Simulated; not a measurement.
# Cr2O2Br2, HSE06: a self-consistent calculation at fixed positions

Program: an electronic-structure code (development build), plane waves with its own PAW datasets. The cell is strained, with displaced atoms. It was generated, and needn't be a real material.

## Input

Lengths are in Å, energies in eV and positions fractional. Keys for the starting density, mixing and convergence are left out.

```yaml
crystal:
  lattice:
    - [3.992667, -0.003202, 0.081847]
    - [-0.002679, 3.290606, 0.058672]
    - [0.177126, 0.151762, 8.303178]
  atoms:
    - { symbol: Cr, position: [0.264029, 0.249887, 0.102726], spin: 3.0 }
    - { symbol: Cr, position: [0.707169, 0.752431, 0.914376], spin: -3.0 }
    - { symbol: O, position: [0.248913, 0.777955, 0.979032], spin: 0.0 }
    - { symbol: O, position: [0.759826, 0.255909, 0.038242], spin: 0.0 }
    - { symbol: Br, position: [0.282085, 0.730112, 0.327385], spin: 0.0 }
    - { symbol: Br, position: [0.74539, 0.265996, 0.674187], spin: 0.0 }
kpoints:
  mp_grid: { grid: [5, 6, 2], shift: [0, 0, 0] }
magnetization:
  spin_polarized: true
scf:
  occupations: { method: fermi_dirac }
hamiltonian:
  pseudopotentials: { kind: paw }
  xc: hse06
basis:
  ecutwfc: 420
```

## Result

- Free energy: -13462.4012 eV per cell, -2243.7335 eV per atom (its zero depends on the PAW datasets)
- Energy extrapolated to zero smearing: -13462.4012 eV per cell
- Valence electrons: 54
- k-points at the start of the run: 32
- Spin: collinear
- Total spin moment of the cell: about 0.0 μB

Electrons near each atom are the smooth valence density's integral over a sphere (radii in Å: Cr 1.40, O 0.95, Br 1.40). The spheres may overlap, only waves up to 11 Å⁻¹ are summed, and the values aren't ionic charges. The spin moments are the program's own, from other spheres that don't overlap.

| Atom | Electrons | Spin moment, μB |
|---|---|---|
| Cr 1 | 13.74 | 2.39 |
| Cr 2 | 13.73 | -2.38 |
| O 3 | 5.83 | 0.00 |
| O 4 | 5.80 | -0.01 |
| Br 5 | 6.17 | -0.03 |
| Br 6 | 6.12 | 0.03 |

Long-wave Fourier components of the smooth valence density, as its integral over the cell times exp(-iG·r), in electrons:

| h k l | d, Å | Re | Im |
|---|---|---|---|
| 0 0 1 | 8.294 | 27.1 | -1.74 |
| 0 0 2 | 4.147 | 12.6 | -1.91 |
| 1 0 0 | 3.990 | -4.46 | -0.28 |
| 1 0 1 | 3.656 | -18.5 | -0.13 |
| 1 0 -1 | 3.538 | 13.4 | 0.56 |
| 0 1 0 | 3.289 | 0.07 | -0.08 |
| 0 1 1 | 3.096 | -5.71 | 0.85 |
| 0 1 -1 | 3.020 | 7.88 | 0.27 |
| 1 0 2 | 2.937 | -9.68 | -0.60 |
| 1 0 -2 | 2.817 | 8.21 | 2.98 |
| 0 0 3 | 2.765 | 8.49 | -0.67 |
| 0 1 2 | 2.623 | -21.0 | 2.32 |
| 1 -1 0 | 2.541 | 4.42 | 1.33 |
| 1 1 0 | 2.534 | -4.41 | -2.72 |

This state isn't known to be the ground state. A hybrid can settle in a wrong state on a partly filled d or f shell, so these values are doubtful.
